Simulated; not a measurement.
# PdAg5, PBE: a self-consistent calculation at fixed positions

Program: an electronic-structure code (development build), plane waves with its own PAW datasets. The cell is a known structure type with other elements put in, at an estimated volume. It was generated, and needn't be a real material.

## Input

Lengths are in Å, energies in eV and positions fractional. Keys for the starting density, mixing and convergence are left out.

```yaml
crystal:
  lattice:
    - [0.0, 3.79350262, 3.79350262]
    - [3.79350262, 0.0, 3.79350262]
    - [3.79350262, 3.79350262, 0.0]
  atoms:
    - { symbol: Pd, position: [0.0, 0.0, 0.0] }
    - { symbol: Ag, position: [0.25, 0.25, 0.25] }
    - { symbol: Ag, position: [0.625, 0.625, 0.625] }
    - { symbol: Ag, position: [0.125, 0.625, 0.625] }
    - { symbol: Ag, position: [0.625, 0.625, 0.125] }
    - { symbol: Ag, position: [0.625, 0.125, 0.625] }
kpoints:
  mp_grid: { grid: [4, 4, 4], shift: [0.0, 0.0, 0.0] }
magnetization:
  spin_polarized: false
scf:
  occupations: { method: gaussian, width: 0.2293 }
  lower_state_search: "off"
hamiltonian:
  pseudopotentials: { kind: paw }
  xc: pbe
basis:
  ecutwfc: 420
```

## Result

- Free energy: -44924.7639 eV per cell, -7487.4606 eV per atom (its zero depends on the PAW datasets)
- Energy extrapolated to zero smearing: -44924.7360 eV per cell
- Valence electrons: 113
- k-points at the start of the run: 8
- Spin: not polarised

Electrons near each atom are the smooth valence density's integral over a sphere (radii in Å: Pd 1.40, Ag 1.40). The spheres may overlap, only waves up to 11 Å⁻¹ are summed, and the values aren't ionic charges.

| Atom | Electrons |
|---|---|
| Pd 1 | 16.99 |
| Ag 2 | 17.87 |
| Ag 3 | 18.18 |
| Ag 4 | 18.18 |
| Ag 5 | 18.18 |
| Ag 6 | 18.18 |

Long-wave Fourier components of the smooth valence density, as its integral over the cell times exp(-iG·r), in electrons:

| h k l | d, Å | Re | Im |
|---|---|---|---|
| 0 0 1 | 4.380 | -7.32 | 6.40 |
| 0 1 0 | 4.380 | -7.32 | 6.40 |
| 1 0 0 | 4.380 | -7.32 | 6.40 |
| 1 1 1 | 4.380 | -7.32 | -6.40 |
| 0 1 1 | 3.793 | -0.93 | 0.00 |
| 1 0 1 | 3.793 | -0.93 | 0.00 |
| 1 1 0 | 3.793 | -0.93 | 0.00 |
| 0 1 -1 | 2.682 | 22.1 | 0.00 |
| 1 0 -1 | 2.682 | 22.1 | 0.00 |
| 1 1 2 | 2.682 | 22.1 | 0.00 |
| 1 2 1 | 2.682 | 22.1 | 0.00 |
| 1 -1 0 | 2.682 | 22.1 | 0.00 |
| 2 1 1 | 2.682 | 22.1 | 0.00 |
| 0 1 2 | 2.288 | 22.9 | 23.8 |

This state isn't known to be the ground state.
